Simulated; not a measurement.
# Sb3Ti2Cu, PBE: a self-consistent calculation at fixed positions

Program: an electronic-structure code (development build), plane waves with its own PAW datasets. The cell is strained, with displaced atoms. It was generated, and needn't be a real material.

## Input

Lengths are in Å, energies in eV and positions fractional. Keys for the starting density, mixing and convergence are left out.

```yaml
crystal:
  lattice:
    - [3.959796, -0.009919, 0.008042]
    - [-0.009919, 3.946536, 0.010839]
    - [0.017717, 0.02388, 8.85024]
  atoms:
    - { symbol: Sb, position: [0.092905, 0.518574, 0.380967] }
    - { symbol: Sb, position: [0.402092, 0.026069, 0.622538] }
    - { symbol: Ti, position: [0.057684, 0.437616, 0.713549] }
    - { symbol: Ti, position: [0.461347, 0.983906, 0.316325] }
    - { symbol: Sb, position: [0.524364, 0.550799, 0.990411] }
    - { symbol: Cu, position: [0.962776, 0.020267, 0.99737] }
kpoints:
  mp_grid: { grid: [5, 5, 2], shift: [0.0, 0.5, 0.0] }
magnetization:
  spin_polarized: false
scf:
  occupations: { method: fermi_dirac }
  lower_state_search: "off"
hamiltonian:
  pseudopotentials: { kind: paw }
  xc: pbe
basis:
  ecutwfc: 420
```

## Result

- Free energy: -31076.0773 eV per cell, -5179.3462 eV per atom (its zero depends on the PAW datasets)
- Energy extrapolated to zero smearing: -31075.9859 eV per cell
- Valence electrons: 88
- k-points at the start of the run: 26
- Spin: not polarised

Electrons near each atom are the smooth valence density's integral over a sphere (radii in Å: Sb 1.40, Ti 1.40, Cu 1.40). The spheres may overlap, only waves up to 11 Å⁻¹ are summed, and the values aren't ionic charges.

| Atom | Electrons |
|---|---|
| Sb 1 | 13.33 |
| Sb 2 | 13.44 |
| Ti 3 | 10.96 |
| Ti 4 | 10.89 |
| Sb 5 | 13.05 |
| Cu 6 | 18.32 |

Long-wave Fourier components of the smooth valence density, as its integral over the cell times exp(-iG·r), in electrons:

| h k l | d, Å | Re | Im |
|---|---|---|---|
| 0 0 1 | 8.850 | 4.95 | 2.04 |
| 0 0 2 | 4.425 | 14.7 | 4.68 |
| 1 0 0 | 3.960 | 4.93 | -12.1 |
| 0 1 0 | 3.946 | 6.32 | -1.64 |
| 1 0 1 | 3.620 | 7.65 | 18.0 |
| 0 1 1 | 3.612 | 10.2 | 0.57 |
| 1 0 -1 | 3.609 | 5.29 | 12.2 |
| 0 1 -1 | 3.597 | -1.22 | 3.24 |
| 1 0 2 | 2.957 | 4.09 | 13.5 |
| 0 1 2 | 2.953 | 2.35 | -6.67 |
| 0 0 3 | 2.950 | 45.8 | -1.42 |
| 1 0 -2 | 2.945 | 4.77 | 2.03 |
| 0 1 -2 | 2.937 | 11.4 | 12.4 |
| 1 -1 0 | 2.802 | -3.71 | 8.01 |

This state isn't known to be the ground state.
